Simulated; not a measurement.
# GaIn, PBE: a self-consistent calculation at fixed positions

Program: an electronic-structure code (development build), plane waves with its own PAW datasets. The cell is a known structure type with other elements put in, then strained and with its atoms displaced. It was generated, and needn't be a real material.

## Input

Lengths are in Å, energies in eV and positions fractional. Keys for the starting density, mixing and convergence are left out.

```yaml
crystal:
  lattice:
    - [-4.0e-05, 2.907015, 2.911261]
    - [2.911274, -0.000549, 2.911769]
    - [2.909254, 2.905504, 0.001471]
  atoms:
    - { symbol: Ga, position: [0.086529, 0.961496, 0.011635] }
    - { symbol: In, position: [0.206723, 0.28115, 0.335484] }
kpoints:
  mp_grid: { grid: [5, 5, 5], shift: [0.5, 0.0, 0.0] }
magnetization:
  spin_polarized: false
scf:
  occupations: { method: fermi_dirac }
  lower_state_search: "off"
hamiltonian:
  pseudopotentials: { kind: paw }
  xc: pbe
basis:
  ecutwfc: 420
```

## Result

- Free energy: -9379.2535 eV per cell, -4689.6267 eV per atom (its zero depends on the PAW datasets)
- Energy extrapolated to zero smearing: -9379.2346 eV per cell
- Valence electrons: 26
- k-points at the start of the run: 63
- Spin: not polarised

Electrons near each atom are the smooth valence density's integral over a sphere (radii in Å: Ga 1.40, In 1.40). The spheres may overlap, only waves up to 11 Å⁻¹ are summed, and the values aren't ionic charges.

| Atom | Electrons |
|---|---|
| Ga 1 | 12.26 |
| In 2 | 11.77 |

Long-wave Fourier components of the smooth valence density, as its integral over the cell times exp(-iG·r), in electrons:

| h k l | d, Å | Re | Im |
|---|---|---|---|
| 0 1 0 | 3.360 | 7.70 | -5.77 |
| 1 0 0 | 3.360 | 10.5 | -13.0 |
| 1 1 1 | 3.360 | 12.6 | 3.87 |
| 0 0 1 | 3.357 | 5.34 | -7.76 |
| 1 1 0 | 2.911 | 1.20 | -3.20 |
| 0 1 1 | 2.910 | 3.34 | 6.42 |
| 1 0 1 | 2.906 | 0.20 | -3.23 |
| 1 2 1 | 2.059 | 10.9 | -3.92 |
| 1 0 -1 | 2.057 | 9.73 | 0.35 |
| 1 -1 0 | 2.057 | 9.42 | -2.79 |
| 2 1 1 | 2.057 | 9.20 | -6.60 |
| 0 1 -1 | 2.056 | 11.2 | 3.79 |
| 1 1 2 | 2.056 | 8.99 | -7.15 |
| 0 2 1 | 1.755 | 8.75 | 4.77 |

This state isn't known to be the ground state.
